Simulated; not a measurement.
# KGdS2, HSE06: a self-consistent calculation at fixed positions

Program: an electronic-structure code (development build), plane waves with its own PAW datasets. The cell matches entry 4004087 of the Crystallography Open Database, at 0.974 times its volume per atom.

## Input

Lengths are in Å, energies in eV and positions fractional. Keys for the starting density, mixing and convergence are left out.

```yaml
crystal:
  lattice:
    - [2.02064493, 1.16661676, 7.24146705]
    - [-2.02064493, 1.16661676, 7.24146705]
    - [0.0, -2.33323352, 7.24146705]
  atoms:
    - { symbol: K, position: [0.0, 0.0, 0.0] }
    - { symbol: Gd, position: [0.5, 0.5, 0.5], spin: 7.0 }
    - { symbol: S, position: [0.2416, 0.2416, 0.2416] }
    - { symbol: S, position: [0.7584, 0.7584, 0.7584] }
kpoints:
  mp_grid: { grid: [2, 2, 2], shift: [0, 0, 0] }
magnetization:
  spin_polarized: true
scf:
  occupations: { method: fermi_dirac, width: 0.0117 }
hamiltonian:
  pseudopotentials: { kind: paw }
  xc: hse06
basis:
  ecutwfc: 420
```

## Result

The hybrid ran on the mesh above. Its free energy and density were then corrected to a 5×5×5 mesh, by adding the change that a PBE run showed between the two meshes.

- Free energy: -12686.6296 eV per cell, -3171.6574 eV per atom (its zero depends on the PAW datasets)
- Valence electrons: 39
- k-points at the start of the run: 4
- Spin: collinear
- Total spin moment of the cell: about 7.0 μB

Electrons near each atom are the smooth valence density's integral over a sphere (radii in Å: K 1.40, Gd 1.40, S 1.32). The spheres may overlap, only waves up to 11 Å⁻¹ are summed, and the values aren't ionic charges. The spin moments are the program's own, from other spheres that don't overlap.

| Atom | Electrons | Spin moment, μB |
|---|---|---|
| K 1 | 7.89 | 0.00 |
| Gd 2 | 15.52 | 6.99 |
| S 3 | 5.40 | -0.02 |
| S 4 | 5.40 | -0.02 |

Long-wave Fourier components of the smooth valence density, as its integral over the cell times exp(-iG·r), in electrons:

| h k l | d, Å | Re | Im |
|---|---|---|---|
| 1 1 1 | 7.242 | -9.67 | 0.00 |
| 2 2 2 | 3.621 | 11.0 | 0.00 |
| 0 1 0 | 3.455 | -5.44 | 0.00 |
| 1 0 0 | 3.455 | -5.44 | 0.00 |
| 0 0 1 | 3.455 | -5.44 | 0.00 |
| 0 1 1 | 3.331 | 10.4 | 0.00 |
| 1 0 1 | 3.331 | 10.4 | 0.00 |
| 1 1 0 | 3.331 | 10.4 | 0.00 |
| 1 2 1 | 2.942 | 20.3 | 0.00 |
| 2 1 1 | 2.942 | 20.3 | 0.00 |
| 1 1 2 | 2.942 | 20.3 | 0.00 |
| 1 2 2 | 2.726 | -3.68 | 0.00 |
| 2 1 2 | 2.726 | -3.68 | 0.00 |
| 2 2 1 | 2.726 | -3.68 | 0.00 |

This state isn't known to be the ground state.
